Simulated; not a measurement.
# Se8La6, r2SCAN: a self-consistent calculation at fixed positions

Program: an electronic-structure code (development build), plane waves with its own PAW datasets. The cell is disordered. It was generated, and needn't be a real material.

## Input

Lengths are in Å, energies in eV and positions fractional. Keys for the starting density, mixing and convergence are left out.

```yaml
crystal:
  lattice:
    - [6.512458, -0.281207, 0.710609]
    - [-0.20691, 7.893588, 1.132294]
    - [0.68768, 0.059997, 8.034016]
  atoms:
    - { symbol: Se, position: [0.445026, 0.030766, 0.298906] }
    - { symbol: Se, position: [0.262528, 0.935619, 0.664269] }
    - { symbol: Se, position: [0.952396, 0.328377, 0.09078] }
    - { symbol: Se, position: [0.571476, 0.277117, 0.435631] }
    - { symbol: Se, position: [0.688716, 0.642241, 0.754171] }
    - { symbol: Se, position: [0.823367, 0.014502, 0.145213] }
    - { symbol: Se, position: [0.618466, 0.857953, 0.511997] }
    - { symbol: Se, position: [0.771142, 0.361652, 0.659595] }
    - { symbol: La, position: [0.491932, 0.363039, 0.057198] }
    - { symbol: La, position: [0.621508, 0.998866, 0.844839] }
    - { symbol: La, position: [0.240538, 0.671117, 0.422088] }
    - { symbol: La, position: [0.210156, 0.303115, 0.739212] }
    - { symbol: La, position: [0.997047, 0.121306, 0.432916] }
    - { symbol: La, position: [0.784566, 0.630316, 0.251831] }
kpoints:
  mp_grid: { grid: [3, 3, 3], shift: [0.0, 0.0, 0.0] }
magnetization:
  spin_polarized: false
scf:
  occupations: { method: methfessel_paxton, width: 0.1945 }
  lower_state_search: "off"
hamiltonian:
  pseudopotentials: { kind: paw }
  xc: r2scan
basis:
  ecutwfc: 500
```

## Result

- Free energy: -81423.8677 eV per cell, -5815.9906 eV per atom (its zero depends on the PAW datasets)
- Energy extrapolated to zero smearing: -81423.8682 eV per cell
- Valence electrons: 194
- k-points at the start of the run: 14
- Spin: not polarised

Electrons near each atom are the smooth valence density's integral over a sphere (radii in Å: Se 1.40, La 1.40). The spheres may overlap, only waves up to 11 Å⁻¹ are summed, and the values aren't ionic charges.

| Atom | Electrons |
|---|---|
| Se 1 | 15.27 |
| Se 2 | 15.15 |
| Se 3 | 15.17 |
| Se 4 | 15.19 |
| Se 5 | 15.10 |
| Se 6 | 15.22 |
| Se 7 | 15.26 |
| Se 8 | 15.19 |
| La 9 | 8.24 |
| La 10 | 8.22 |
| La 11 | 8.21 |
| La 12 | 8.25 |
| La 13 | 8.28 |
| La 14 | 8.24 |

Long-wave Fourier components of the smooth valence density, as its integral over the cell times exp(-iG·r), in electrons:

| h k l | d, Å | Re | Im |
|---|---|---|---|
| 0 1 0 | 7.863 | 20.4 | -21.6 |
| 0 0 1 | 7.811 | -30.2 | -2.27 |
| 1 0 0 | 6.412 | -23.3 | 39.1 |
| 0 1 1 | 6.046 | -23.4 | -25.8 |
| 1 0 1 | 5.537 | 26.2 | 2.24 |
| 1 -1 0 | 5.186 | -15.6 | -1.68 |
| 0 1 -1 | 5.146 | -0.09 | 2.95 |
| 1 1 0 | 4.778 | -10.1 | -23.5 |
| 1 1 1 | 4.618 | 26.1 | 6.57 |
| 1 0 -1 | 4.527 | 20.0 | 10.4 |
| 1 -1 1 | 4.441 | 23.5 | 25.7 |
| 1 -1 -1 | 4.209 | 0.96 | 8.41 |
| 0 2 0 | 3.932 | 3.41 | 22.4 |
| 0 0 2 | 3.906 | -13.3 | -21.0 |

This state isn't known to be the ground state.
